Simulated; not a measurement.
# Ag4Yb4, r2SCAN +U: a self-consistent calculation at fixed positions

Program: an electronic-structure code (development build), plane waves with its own PAW datasets. The cell is strained, with displaced atoms. It was generated, and needn't be a real material.

## Input

Lengths are in Å, energies in eV and positions fractional. Keys for the starting density, mixing and convergence are left out.

```yaml
crystal:
  lattice:
    - [7.635014, -0.105366, 0.015151]
    - [-0.06483, 4.90223, -0.055698]
    - [0.012039, -0.071931, 6.050069]
  atoms:
    - { symbol: Ag, position: [0.021903, 0.318775, 0.615243] }
    - { symbol: Ag, position: [0.488418, 0.7205, 0.121752] }
    - { symbol: Ag, position: [0.543583, 0.210329, 0.86517] }
    - { symbol: Ag, position: [0.963425, 0.754651, 0.373041] }
    - { symbol: Yb, position: [0.188556, 0.30093, 0.153989] }
    - { symbol: Yb, position: [0.339068, 0.770106, 0.671656] }
    - { symbol: Yb, position: [0.646159, 0.298661, 0.286355] }
    - { symbol: Yb, position: [0.835543, 0.719134, 0.888053] }
kpoints:
  mp_grid: { grid: [3, 4, 3], shift: [0.0, 0.0, 0.5] }
magnetization:
  spin_polarized: true
scf:
  occupations: { method: fermi_dirac }
hamiltonian:
  pseudopotentials: { kind: paw }
  xc: r2scan
  hubbard:
    projectors: all-electron-ortho-atomic
    sites: [{ species: Yb, l: f, u: 8.08, j: 0.52 }]
basis:
  ecutwfc: 500
```

## Result

- Free energy: -85638.8394 eV per cell, -10704.8549 eV per atom (its zero depends on the PAW datasets)
- Energy extrapolated to zero smearing: -85638.7957 eV per cell
- Valence electrons: 172
- k-points at the start of the run: 19
- Spin: collinear, with every site's spin moment under 0.01 μB

Electrons near each atom are the smooth valence density's integral over a sphere (radii in Å: Ag 1.40, Yb 1.40). The spheres may overlap, only waves up to 11 Å⁻¹ are summed, and the values aren't ionic charges.

| Atom | Electrons |
|---|---|
| Ag 1 | 18.09 |
| Ag 2 | 18.21 |
| Ag 3 | 18.16 |
| Ag 4 | 18.09 |
| Yb 5 | 22.06 |
| Yb 6 | 22.06 |
| Yb 7 | 22.18 |
| Yb 8 | 22.09 |

Long-wave Fourier components of the smooth valence density, as its integral over the cell times exp(-iG·r), in electrons:

| h k l | d, Å | Re | Im |
|---|---|---|---|
| 1 0 0 | 7.633 | -5.48 | 2.45 |
| 0 0 1 | 6.049 | 12.4 | -5.73 |
| 0 1 0 | 4.900 | -19.2 | 3.13 |
| 1 0 1 | 4.749 | -20.5 | 9.97 |
| 1 0 -1 | 4.733 | -28.6 | 6.41 |
| 1 -1 0 | 4.175 | -5.98 | -6.21 |
| 1 1 0 | 4.074 | -11.3 | 2.17 |
| 0 1 -1 | 3.851 | 18.8 | -10.4 |
| 2 0 0 | 3.817 | 19.0 | -0.83 |
| 0 1 1 | 3.765 | -21.0 | 10.1 |
| 1 -1 1 | 3.471 | 21.5 | -19.8 |
| 1 1 -1 | 3.406 | -31.4 | 12.2 |
| 1 -1 -1 | 3.402 | 28.2 | 16.8 |
| 1 1 1 | 3.352 | -13.9 | 1.05 |

This state isn't known to be the ground state.
